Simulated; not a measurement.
# O2S6Na6P2, LDA: a self-consistent calculation at fixed positions

Program: an electronic-structure code (development build), plane waves with its own PAW datasets. The cell is a slab in vacuum. It was generated, and needn't be a real material.

## Input

Lengths are in Å, energies in eV and positions fractional. Keys for the starting density, mixing and convergence are left out.

```yaml
crystal:
  lattice:
    - [7.38388, 0.0, 0.0]
    - [-0.001946, 5.862027, 0.0]
    - [0.0, 0.0, 25.05991977]
  atoms:
    - { symbol: O, position: [0.09045, 0.38812, 0.51393282] }
    - { symbol: O, position: [0.61284, 0.891243, 0.62832575] }
    - { symbol: S, position: [0.31326, 0.719942, 0.46226557] }
    - { symbol: S, position: [0.598036, 0.219728, 0.39303502] }
    - { symbol: Na, position: [0.058002, 0.743913, 0.37227241] }
    - { symbol: Na, position: [0.850308, 0.251598, 0.48122498] }
    - { symbol: Na, position: [0.554757, 0.751104, 0.54578987] }
    - { symbol: Na, position: [0.147773, 0.246738, 0.59673874] }
    - { symbol: S, position: [0.881094, 0.769558, 0.48060126] }
    - { symbol: S, position: [0.027265, 0.278617, 0.37125844] }
    - { symbol: S, position: [0.159146, 0.773158, 0.58482719] }
    - { symbol: S, position: [0.560227, 0.280926, 0.5610459] }
    - { symbol: P, position: [0.099088, 0.64749, 0.51012897] }
    - { symbol: P, position: [0.618415, 0.145165, 0.62874156] }
    - { symbol: Na, position: [0.617281, 0.716853, 0.38746108] }
    - { symbol: Na, position: [0.292137, 0.202159, 0.46468493] }
kpoints:
  mp_grid: { grid: [3, 3, 1], shift: [0.0, 0.5, 0.0] }
magnetization:
  spin_polarized: false
scf:
  occupations: { method: fermi_dirac }
hamiltonian:
  pseudopotentials: { kind: paw }
  xc: lda
basis:
  ecutwfc: 420
efield:
  axis: 3
  dipole_correction: true
  amplitude: 0.058
```

## Result

- Free energy: -16586.9280 eV per cell, -1036.6830 eV per atom (its zero depends on the PAW datasets)
- Energy extrapolated to zero smearing: -16586.8384 eV per cell
- Valence electrons: 112
- k-points at the start of the run: 5
- Spin: not polarised

Electrons near each atom are the smooth valence density's integral over a sphere (radii in Å: O 0.95, S 1.32, Na 1.40, P 1.39). The spheres may overlap, only waves up to 11 Å⁻¹ are summed, and the values aren't ionic charges.

| Atom | Electrons |
|---|---|
| O 1 | 5.90 |
| O 2 | 5.80 |
| S 3 | 5.48 |
| S 4 | 4.99 |
| Na 5 | 8.21 |
| Na 6 | 8.42 |
| Na 7 | 8.34 |
| Na 8 | 8.24 |
| S 9 | 5.61 |
| S 10 | 4.96 |
| S 11 | 5.39 |
| S 12 | 5.55 |
| P 13 | 6.98 |
| P 14 | 6.23 |
| Na 15 | 8.18 |
| Na 16 | 8.33 |

Long-wave Fourier components of the smooth valence density, as the integral over the cell of the density times exp(-iG·r), in electrons:

| h k l | d, Å | Re | Im |
|---|---|---|---|
| 0 0 1 | 25.060 | -95.9 | -3.78 |
| 0 0 2 | 12.530 | 56.5 | 4.39 |
| 0 0 3 | 8.353 | -14.4 | -1.10 |
| 1 0 0 | 7.384 | 2.90 | -2.99 |
| 1 0 1 | 7.083 | -1.86 | -3.24 |
| 1 0 -1 | 7.083 | -4.22 | 11.4 |
| 1 0 2 | 6.362 | 0.83 | 3.13 |
| 1 0 -2 | 6.362 | 6.45 | -15.5 |
| 0 0 4 | 6.265 | -11.4 | -3.84 |
| 0 1 0 | 5.862 | 0.11 | 0.01 |
| 0 1 1 | 5.708 | 5.60 | 6.26 |
| 0 1 -1 | 5.708 | -2.77 | -4.28 |
| 1 0 3 | 5.532 | -0.88 | 1.84 |
| 1 0 -3 | 5.532 | -9.14 | 12.3 |

This state isn't known to be the ground state.
